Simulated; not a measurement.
# Zr4Tl4Sb4, r2SCAN: a self-consistent calculation at fixed positions

Program: an electronic-structure code (development build), plane waves with its own PAW datasets. The cell is a known structure type with other elements put in, then strained and with its atoms displaced. It was generated, and needn't be a real material.

## Input

Lengths are in Å, energies in eV and positions fractional. Keys for the starting density, mixing and convergence are left out.

```yaml
crystal:
  lattice:
    - [8.096341, -0.098279, 0.111739]
    - [-0.058713, 4.712746, 0.131487]
    - [0.116344, 0.229167, 8.594923]
  atoms:
    - { symbol: Zr, position: [0.841995, 0.754315, 0.418821] }
    - { symbol: Zr, position: [0.663389, 0.250581, 0.916981] }
    - { symbol: Zr, position: [0.342387, 0.744117, 0.086496] }
    - { symbol: Zr, position: [0.162915, 0.266776, 0.595253] }
    - { symbol: Tl, position: [0.505418, 0.760174, 0.664025] }
    - { symbol: Tl, position: [0.002794, 0.246464, 0.180257] }
    - { symbol: Tl, position: [0.995249, 0.751902, 0.829193] }
    - { symbol: Tl, position: [0.517977, 0.256326, 0.326045] }
    - { symbol: Sb, position: [0.709851, 0.745348, 0.083702] }
    - { symbol: Sb, position: [0.80497, 0.265841, 0.589816] }
    - { symbol: Sb, position: [0.200131, 0.755137, 0.400759] }
    - { symbol: Sb, position: [0.304641, 0.252131, 0.901938] }
kpoints:
  mp_grid: { grid: [3, 4, 2], shift: [0.5, 0.0, 0.5] }
magnetization:
  spin_polarized: false
scf:
  occupations: { method: fermi_dirac }
  lower_state_search: "off"
hamiltonian:
  pseudopotentials: { kind: paw }
  xc: r2scan
basis:
  ecutwfc: 500
```

## Result

- Free energy: -88612.3942 eV per cell, -7384.3662 eV per atom (its zero depends on the PAW datasets)
- Energy extrapolated to zero smearing: -88612.2350 eV per cell
- Valence electrons: 160
- k-points at the start of the run: 12
- Spin: not polarised

Electrons near each atom are the smooth valence density's integral over a sphere (radii in Å: Zr 1.40, Tl 1.40, Sb 1.40). The spheres may overlap, only waves up to 11 Å⁻¹ are summed, and the values aren't ionic charges.

| Atom | Electrons |
|---|---|
| Zr 1 | 9.98 |
| Zr 2 | 9.97 |
| Zr 3 | 9.92 |
| Zr 4 | 9.93 |
| Tl 5 | 11.26 |
| Tl 6 | 11.27 |
| Tl 7 | 11.27 |
| Tl 8 | 11.26 |
| Sb 9 | 13.33 |
| Sb 10 | 13.36 |
| Sb 11 | 13.31 |
| Sb 12 | 13.32 |

Long-wave Fourier components of the smooth valence density, as its integral over the cell times exp(-iG·r), in electrons:

| h k l | d, Å | Re | Im |
|---|---|---|---|
| 0 0 1 | 8.583 | -0.27 | 0.31 |
| 1 0 0 | 8.092 | 0.91 | 2.12 |
| 1 0 1 | 5.973 | -10.4 | -0.47 |
| 1 0 -1 | 5.806 | -10.8 | 0.31 |
| 0 1 0 | 4.706 | -1.76 | 0.07 |
| 0 0 2 | 4.291 | 12.3 | 0.62 |
| 0 1 1 | 4.226 | 9.31 | -0.11 |
| 1 -1 0 | 4.115 | -0.28 | -1.05 |
| 2 0 0 | 4.046 | -13.0 | 0.25 |
| 0 1 -1 | 4.034 | -8.09 | 0.74 |
| 1 1 0 | 4.024 | -0.12 | 0.12 |
| 1 0 2 | 3.837 | 12.5 | 3.53 |
| 1 -1 -1 | 3.760 | 13.9 | -2.43 |
| 1 0 -2 | 3.748 | -15.3 | 3.23 |

This state isn't known to be the ground state.
